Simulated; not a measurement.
# Rh2Pb4, r2SCAN: a self-consistent calculation at fixed positions

Program: an electronic-structure code (development build), plane waves with its own PAW datasets. The cell is disordered. It was generated, and needn't be a real material.

## Input

Lengths are in Å, energies in eV and positions fractional. Keys for the starting density, mixing and convergence are left out.

```yaml
crystal:
  lattice:
    - [5.01477, 0.724367, -0.682641]
    - [-1.095054, 5.680207, -0.86529]
    - [-0.048536, 1.321864, 4.691164]
  atoms:
    - { symbol: Rh, position: [0.349493, 0.934305, 0.422111] }
    - { symbol: Rh, position: [0.113228, 0.771126, 0.919477] }
    - { symbol: Pb, position: [0.796602, 0.147459, 0.696641] }
    - { symbol: Pb, position: [0.55698, 0.542763, 0.229174] }
    - { symbol: Pb, position: [0.032104, 0.31635, 0.19887] }
    - { symbol: Pb, position: [0.315867, 0.370904, 0.725704] }
kpoints:
  mp_grid: { grid: [4, 3, 4], shift: [0.5, 0.0, 0.0] }
magnetization:
  spin_polarized: false
scf:
  occupations: { method: gaussian, width: 0.0243 }
  lower_state_search: "off"
hamiltonian:
  pseudopotentials: { kind: paw }
  xc: r2scan
basis:
  ecutwfc: 500
```

## Result

- Free energy: -60508.5899 eV per cell, -10084.7650 eV per atom (its zero depends on the PAW datasets)
- Energy extrapolated to zero smearing: -60508.5891 eV per cell
- Valence electrons: 90
- k-points at the start of the run: 24
- Spin: not polarised

Electrons near each atom are the smooth valence density's integral over a sphere (radii in Å: Rh 1.40, Pb 1.40). The spheres may overlap, only waves up to 11 Å⁻¹ are summed, and the values aren't ionic charges.

| Atom | Electrons |
|---|---|
| Rh 1 | 16.05 |
| Rh 2 | 16.09 |
| Pb 3 | 12.22 |
| Pb 4 | 12.20 |
| Pb 5 | 12.33 |
| Pb 6 | 12.29 |

Long-wave Fourier components of the smooth valence density, as the integral over the cell of the density times exp(-iG·r), in electrons:

| h k l | d, Å | Re | Im |
|---|---|---|---|
| 0 1 0 | 5.804 | -1.07 | -4.17 |
| 1 0 0 | 5.087 | 1.71 | -18.9 |
| 0 0 1 | 4.814 | -0.48 | 0.12 |
| 0 1 1 | 3.947 | -7.84 | 14.6 |
| 1 -1 0 | 3.853 | -7.49 | 1.73 |
| 1 1 0 | 3.799 | 14.0 | -5.20 |
| 1 0 -1 | 3.680 | 15.4 | -6.77 |
| 0 1 -1 | 3.503 | -15.3 | 1.07 |
| 1 0 1 | 3.338 | 15.6 | 6.46 |
| 1 -1 -1 | 3.263 | 4.32 | -1.63 |
| 1 1 1 | 2.991 | -21.1 | 17.9 |
| 1 1 -1 | 2.973 | 34.1 | 4.26 |
| 0 2 0 | 2.902 | -4.06 | 12.4 |
| 1 -1 1 | 2.805 | 3.46 | -4.46 |

This state isn't known to be the ground state.
